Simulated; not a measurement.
# Tm4Mn4Si4, PBE: a self-consistent calculation at fixed positions

Program: an electronic-structure code (development build), plane waves with its own PAW datasets. The cell is disordered. It was generated, and needn't be a real material.

## Input

Lengths are in Å, energies in eV and positions fractional. Keys for the starting density, mixing and convergence are left out.

```yaml
crystal:
  lattice:
    - [5.688494, 0.031148, 0.071522]
    - [-0.131205, 6.546898, -0.283905]
    - [0.350778, -0.528362, 6.073394]
  atoms:
    - { symbol: Tm, position: [0.532382, 0.545474, 0.329875] }
    - { symbol: Tm, position: [0.237253, 0.077795, 0.468839] }
    - { symbol: Tm, position: [0.412424, 0.836737, 0.982521] }
    - { symbol: Tm, position: [0.85071, 0.517911, 0.88051] }
    - { symbol: Mn, position: [0.084841, 0.216664, 0.082493] }
    - { symbol: Mn, position: [0.716533, 0.947501, 0.438916] }
    - { symbol: Mn, position: [0.045036, 0.701665, 0.273048] }
    - { symbol: Mn, position: [0.470042, 0.236181, 0.848076] }
    - { symbol: Si, position: [0.86625, 0.107037, 0.77149] }
    - { symbol: Si, position: [0.94369, 0.402702, 0.445168] }
    - { symbol: Si, position: [0.184513, 0.683824, 0.627814] }
    - { symbol: Si, position: [0.655494, 0.161775, 0.164593] }
kpoints:
  mp_grid: { grid: [3, 3, 3], shift: [0.5, 0.5, 0.0] }
magnetization:
  spin_polarized: false
scf:
  occupations: { method: fermi_dirac }
  lower_state_search: "off"
hamiltonian:
  pseudopotentials: { kind: paw }
  xc: pbe
basis:
  ecutwfc: 420
```

## Result

- Free energy: -69779.5391 eV per cell, -5814.9616 eV per atom (its zero depends on the PAW datasets)
- Energy extrapolated to zero smearing: -69778.7548 eV per cell
- Valence electrons: 168
- k-points at the start of the run: 14
- Spin: not polarised

Electrons near each atom are the smooth valence density's integral over a sphere (radii in Å: Tm 1.40, Mn 1.40, Si 1.40). The spheres may overlap, only waves up to 11 Å⁻¹ are summed, and the values aren't ionic charges.

| Atom | Electrons |
|---|---|
| Tm 1 | 21.12 |
| Tm 2 | 21.11 |
| Tm 3 | 21.06 |
| Tm 4 | 21.14 |
| Mn 5 | 14.56 |
| Mn 6 | 14.50 |
| Mn 7 | 14.60 |
| Mn 8 | 14.50 |
| Si 9 | 3.58 |
| Si 10 | 3.60 |
| Si 11 | 3.50 |
| Si 12 | 3.66 |

Long-wave Fourier components of the smooth valence density, as its integral over the cell times exp(-iG·r), in electrons:

| h k l | d, Å | Re | Im |
|---|---|---|---|
| 0 1 0 | 6.498 | 1.74 | 3.13 |
| 0 0 1 | 6.040 | 7.53 | -18.4 |
| 1 0 0 | 5.675 | -10.8 | -7.50 |
| 0 1 -1 | 4.742 | -31.4 | -1.75 |
| 1 -1 0 | 4.287 | 0.51 | -20.4 |
| 1 0 1 | 4.284 | -8.40 | -0.15 |
| 1 1 0 | 4.262 | -14.1 | -32.7 |
| 0 1 1 | 4.162 | -0.90 | -0.72 |
| 1 0 -1 | 4.002 | 7.52 | 3.92 |
| 1 -1 1 | 3.747 | -15.9 | -19.4 |
| 1 1 -1 | 3.539 | -8.55 | -3.38 |
| 1 1 1 | 3.428 | -7.03 | -35.1 |
| 1 -1 -1 | 3.290 | -43.3 | 21.9 |
| 0 2 0 | 3.249 | 9.81 | -19.7 |

This state isn't known to be the ground state.
